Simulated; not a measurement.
# O6WK2Ni, r2SCAN: a self-consistent calculation at fixed positions

Program: an electronic-structure code (development build), plane waves with its own PAW datasets. The cell is a known structure type with other elements put in, then strained and with its atoms displaced. It was generated, and needn't be a real material.

## Input

Lengths are in Å, energies in eV and positions fractional. Keys for the starting density, mixing and convergence are left out.

```yaml
crystal:
  lattice:
    - [0.00199, 5.706168, 0.022186]
    - [5.67939, 0.00199, -0.003899]
    - [2.843466, 2.838283, -4.039486]
  atoms:
    - { symbol: O, position: [0.232086, 0.306482, 0.977444] }
    - { symbol: O, position: [0.287077, 0.776605, 0.986096] }
    - { symbol: O, position: [0.762834, 0.685889, 0.015448] }
    - { symbol: O, position: [0.726535, 0.235343, 0.969832] }
    - { symbol: O, position: [0.260986, 0.251965, 0.489038] }
    - { symbol: O, position: [0.733337, 0.720924, 0.519018] }
    - { symbol: W, position: [0.489011, 0.479709, 0.006345] }
    - { symbol: K, position: [0.755475, 0.25537, 0.479158] }
    - { symbol: K, position: [0.244342, 0.750681, 0.496151] }
    - { symbol: Ni, position: [0.988962, 0.995803, 0.009616] }
kpoints:
  mp_grid: { grid: [4, 4, 5], shift: [0.0, 0.0, 0.5] }
magnetization:
  spin_polarized: false
scf:
  occupations: { method: gaussian, width: 0.013 }
  lower_state_search: "off"
hamiltonian:
  pseudopotentials: { kind: paw }
  xc: r2scan
basis:
  ecutwfc: 500
```

## Result

- Free energy: -22738.8707 eV per cell, -2273.8871 eV per atom (its zero depends on the PAW datasets)
- Energy extrapolated to zero smearing: -22738.8704 eV per cell
- Valence electrons: 86
- k-points at the start of the run: 42
- Spin: not polarised

Electrons near each atom are the smooth valence density's integral over a sphere (radii in Å: O 0.95, W 1.40, K 1.40, Ni 1.38). The spheres may overlap, only waves up to 11 Å⁻¹ are summed, and the values aren't ionic charges.

| Atom | Electrons |
|---|---|
| O 1 | 5.69 |
| O 2 | 5.60 |
| O 3 | 5.61 |
| O 4 | 5.65 |
| O 5 | 5.64 |
| O 6 | 5.64 |
| W 7 | 13.01 |
| K 8 | 7.91 |
| K 9 | 7.90 |
| Ni 10 | 17.29 |

Long-wave Fourier components of the smooth valence density, as its integral over the cell times exp(-iG·r), in electrons:

| h k l | d, Å | Re | Im |
|---|---|---|---|
| 1 0 0 | 4.681 | 3.98 | 0.47 |
| 0 1 1 | 4.653 | 4.18 | -1.33 |
| 1 0 1 | 4.647 | 5.39 | -0.29 |
| 0 1 0 | 4.647 | 1.70 | -1.08 |
| 0 0 1 | 4.048 | 21.6 | -0.33 |
| 1 1 1 | 4.027 | 21.0 | 1.93 |
| 1 -1 0 | 4.024 | 20.5 | -0.86 |
| 1 -1 -1 | 2.863 | 20.2 | 2.04 |
| 1 1 0 | 2.861 | 20.5 | 0.53 |
| 2 0 1 | 2.853 | 21.8 | 1.66 |
| 1 1 2 | 2.849 | 19.6 | 2.12 |
| 1 -1 1 | 2.845 | 19.3 | -0.21 |
| 0 2 1 | 2.840 | 22.4 | 1.94 |
| 1 0 -1 | 2.447 | 5.95 | 1.24 |

This state isn't known to be the ground state.
